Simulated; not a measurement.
# As2Fe2Li2, PBE: a self-consistent calculation at fixed positions

Program: an electronic-structure code (development build), plane waves with its own PAW datasets. The cell is strained, with displaced atoms. It was generated, and needn't be a real material.

## Input

Lengths are in Å, energies in eV and positions fractional. Keys for the starting density, mixing and convergence are left out.

```yaml
crystal:
  lattice:
    - [3.739736, 0.038247, 0.026047]
    - [0.038247, 3.757504, 0.020715]
    - [0.043656, 0.03472, 6.439105]
  atoms:
    - { symbol: As, position: [0.273151, 0.269244, 0.247868] }
    - { symbol: As, position: [0.794343, 0.734295, 0.751677] }
    - { symbol: Fe, position: [0.789166, 0.229456, 0.978108] }
    - { symbol: Fe, position: [0.280361, 0.759045, 0.0187] }
    - { symbol: Li, position: [0.315807, 0.260927, 0.676292] }
    - { symbol: Li, position: [0.735638, 0.796605, 0.35024] }
kpoints:
  mp_grid: { grid: [5, 5, 3], shift: [0.0, 0.5, 0.5] }
magnetization:
  spin_polarized: false
scf:
  occupations: { method: fermi_dirac }
  lower_state_search: "off"
hamiltonian:
  pseudopotentials: { kind: paw }
  xc: pbe
basis:
  ecutwfc: 420
```

## Result

- Free energy: -19084.6213 eV per cell, -3180.7702 eV per atom (its zero depends on the PAW datasets)
- Energy extrapolated to zero smearing: -19084.5232 eV per cell
- Valence electrons: 68
- k-points at the start of the run: 38
- Spin: not polarised

Electrons near each atom are the smooth valence density's integral over a sphere (radii in Å: As 1.40, Fe 1.40, Li 1.40). The spheres may overlap, only waves up to 11 Å⁻¹ are summed, and the values aren't ionic charges.

| Atom | Electrons |
|---|---|
| As 1 | 14.25 |
| As 2 | 14.30 |
| Fe 3 | 15.88 |
| Fe 4 | 15.86 |
| Li 5 | 2.86 |
| Li 6 | 2.82 |

Long-wave Fourier components of the smooth valence density, as its integral over the cell times exp(-iG·r), in electrons:

| h k l | d, Å | Re | Im |
|---|---|---|---|
| 0 0 1 | 6.438 | 27.0 | 0.52 |
| 0 1 0 | 3.757 | 0.34 | 0.03 |
| 1 0 0 | 3.739 | 1.13 | -0.30 |
| 0 1 1 | 3.260 | -12.8 | -0.38 |
| 1 0 1 | 3.252 | -19.4 | 4.01 |
| 0 1 -1 | 3.230 | 16.6 | 0.06 |
| 0 0 2 | 3.219 | 0.17 | 0.70 |
| 1 0 -1 | 3.214 | 21.4 | -5.08 |
| 1 1 0 | 2.677 | -0.44 | 1.42 |
| 1 -1 0 | 2.624 | 0.67 | 1.73 |
| 1 1 1 | 2.487 | 21.3 | -4.06 |
| 0 1 2 | 2.458 | 5.47 | 1.45 |
| 1 1 -1 | 2.457 | 20.8 | -4.15 |
| 1 0 2 | 2.456 | -8.21 | 1.99 |

This state isn't known to be the ground state.
